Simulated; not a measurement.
# BaEr2CoO5, PBE: a self-consistent calculation at fixed positions

Program: an electronic-structure code (development build), plane waves with its own PAW datasets. The cell is a known structure type with other elements put in, at an estimated volume. It was generated, and needn't be a real material.

## Input

Lengths are in Å, energies in eV and positions fractional. Keys for the starting density, mixing and convergence are left out.

```yaml
crystal:
  lattice:
    - [0.0, 5.814468, 0.0]
    - [3.807061, 0.0, 0.0]
    - [1.90353, 2.907234, -5.726958]
  atoms:
    - { symbol: Ba, position: [0.0, 0.0, 0.0] }
    - { symbol: Er, position: [0.7032, 0.2032, 0.5936] }
    - { symbol: Er, position: [0.2968, 0.7968, 0.4064] }
    - { symbol: Co, position: [0.5, 0.5, 0.0] }
    - { symbol: O, position: [0.109, 0.351, 0.298] }
    - { symbol: O, position: [0.593, 0.351, 0.298] }
    - { symbol: O, position: [0.891, 0.649, 0.702] }
    - { symbol: O, position: [0.407, 0.649, 0.702] }
    - { symbol: O, position: [0.5, 0.0, 0.0] }
kpoints:
  mp_grid: { grid: [4, 5, 3], shift: [0.0, 0.0, 0.0] }
magnetization:
  spin_polarized: false
scf:
  occupations: { method: tetrahedron }
  lower_state_search: "off"
hamiltonian:
  pseudopotentials: { kind: paw }
  xc: pbe
basis:
  ecutwfc: 420
```

## Result

- Free energy: -38093.6101 eV per cell, -4232.6233 eV per atom (its zero depends on the PAW datasets)
- Valence electrons: 101
- k-points at the start of the run: 31
- Spin: not polarised

Electrons near each atom are the smooth valence density's integral over a sphere (radii in Å: Ba 1.40, Er 1.40, Co 1.39, O 0.95). The spheres may overlap, only waves up to 11 Å⁻¹ are summed, and the values aren't ionic charges.

| Atom | Electrons |
|---|---|
| Ba 1 | 7.35 |
| Er 2 | 20.10 |
| Er 3 | 20.10 |
| Co 4 | 16.92 |
| O 5 | 5.62 |
| O 6 | 5.62 |
| O 7 | 5.62 |
| O 8 | 5.62 |
| O 9 | 5.73 |

Long-wave Fourier components of the smooth valence density, as its integral over the cell times exp(-iG·r), in electrons:

| h k l | d, Å | Re | Im |
|---|---|---|---|
| 0 0 1 | 5.727 | -10.4 | 0.00 |
| 1 0 0 | 5.185 | -25.4 | 0.00 |
| 1 0 1 | 5.185 | -25.4 | 0.00 |
| 0 1 0 | 3.613 | -6.52 | 0.00 |
| 0 1 1 | 3.613 | -6.52 | 0.00 |
| 1 0 -1 | 3.191 | 10.6 | 0.00 |
| 1 0 2 | 3.191 | 10.6 | 0.00 |
| 1 1 1 | 3.185 | -17.4 | 0.00 |
| 1 -1 0 | 3.185 | -17.4 | 0.00 |
| 2 0 1 | 2.907 | 30.7 | 0.00 |
| 0 0 2 | 2.864 | 16.1 | 0.00 |
| 1 1 0 | 2.784 | 33.5 | 0.00 |
| 1 1 2 | 2.784 | 33.5 | 0.00 |
| 1 -1 1 | 2.784 | 33.5 | 0.00 |

This state isn't known to be the ground state.
